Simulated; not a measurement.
# Sn2Ca6H4, PBE: a self-consistent calculation at fixed positions

Program: an electronic-structure code (development build), plane waves with its own PAW datasets. The cell is strained, with displaced atoms. It was generated, and needn't be a real material.

## Input

Lengths are in Å, energies in eV and positions fractional. Keys for the starting density, mixing and convergence are left out.

```yaml
crystal:
  lattice:
    - [4.415939, 5.721945, -0.027913]
    - [4.350462, -5.670892, 0.038791]
    - [-0.006405, 0.030622, -5.326033]
  atoms:
    - { symbol: Sn, position: [0.668085, 0.30397, 0.767398] }
    - { symbol: Sn, position: [0.307104, 0.705075, 0.260444] }
    - { symbol: Ca, position: [0.087402, 0.88888, 0.760305] }
    - { symbol: Ca, position: [0.90254, 0.115251, 0.232437] }
    - { symbol: Ca, position: [0.584838, 0.814034, 0.745191] }
    - { symbol: Ca, position: [0.386559, 0.185993, 0.27336] }
    - { symbol: Ca, position: [0.792822, 0.584557, 0.253691] }
    - { symbol: Ca, position: [0.190395, 0.430592, 0.714041] }
    - { symbol: H, position: [0.133632, 0.1459, 0.991509] }
    - { symbol: H, position: [0.846538, 0.8565, 0.516021] }
    - { symbol: H, position: [0.843066, 0.858619, 0.9883] }
    - { symbol: H, position: [0.13673, 0.140711, 0.5273] }
kpoints:
  mp_grid: { grid: [3, 3, 4], shift: [0.5, 0.5, 0.0] }
magnetization:
  spin_polarized: false
scf:
  occupations: { method: fermi_dirac }
  lower_state_search: "off"
hamiltonian:
  pseudopotentials: { kind: paw }
  xc: pbe
basis:
  ecutwfc: 420
```

## Result

- Free energy: -23020.2060 eV per cell, -1918.3505 eV per atom (its zero depends on the PAW datasets)
- Energy extrapolated to zero smearing: -23020.1942 eV per cell
- Valence electrons: 92
- k-points at the start of the run: 19
- Spin: not polarised

Electrons near each atom are the smooth valence density's integral over a sphere (radii in Å: Sn 1.40, Ca 1.40, H 0.66). The spheres may overlap, only waves up to 11 Å⁻¹ are summed, and the values aren't ionic charges.

| Atom | Electrons |
|---|---|
| Sn 1 | 12.26 |
| Sn 2 | 12.28 |
| Ca 3 | 8.53 |
| Ca 4 | 8.48 |
| Ca 5 | 8.44 |
| Ca 6 | 8.43 |
| Ca 7 | 8.40 |
| Ca 8 | 8.42 |
| H 9 | 0.69 |
| H 10 | 0.68 |
| H 11 | 0.70 |
| H 12 | 0.69 |

Long-wave Fourier components of the smooth valence density, as its integral over the cell times exp(-iG·r), in electrons:

| h k l | d, Å | Re | Im |
|---|---|---|---|
| 1 0 0 | 6.986 | -2.29 | -1.19 |
| 0 1 0 | 6.909 | -0.64 | 0.77 |
| 1 -1 0 | 5.696 | -2.92 | -0.84 |
| 0 0 1 | 5.326 | -1.45 | 0.28 |
| 1 1 0 | 4.383 | 12.0 | 0.11 |
| 1 0 1 | 4.246 | -5.07 | 2.65 |
| 0 1 -1 | 4.237 | -2.45 | -0.39 |
| 1 0 -1 | 4.225 | 7.20 | 4.86 |
| 0 1 1 | 4.200 | 6.10 | -0.96 |
| 1 -1 1 | 3.913 | -0.06 | -1.53 |
| 1 -1 -1 | 3.868 | -0.58 | -1.37 |
| 2 -1 0 | 3.499 | 18.3 | 3.33 |
| 2 0 0 | 3.493 | -13.7 | -1.99 |
| 1 -2 0 | 3.470 | 17.7 | 1.99 |

This state isn't known to be the ground state.
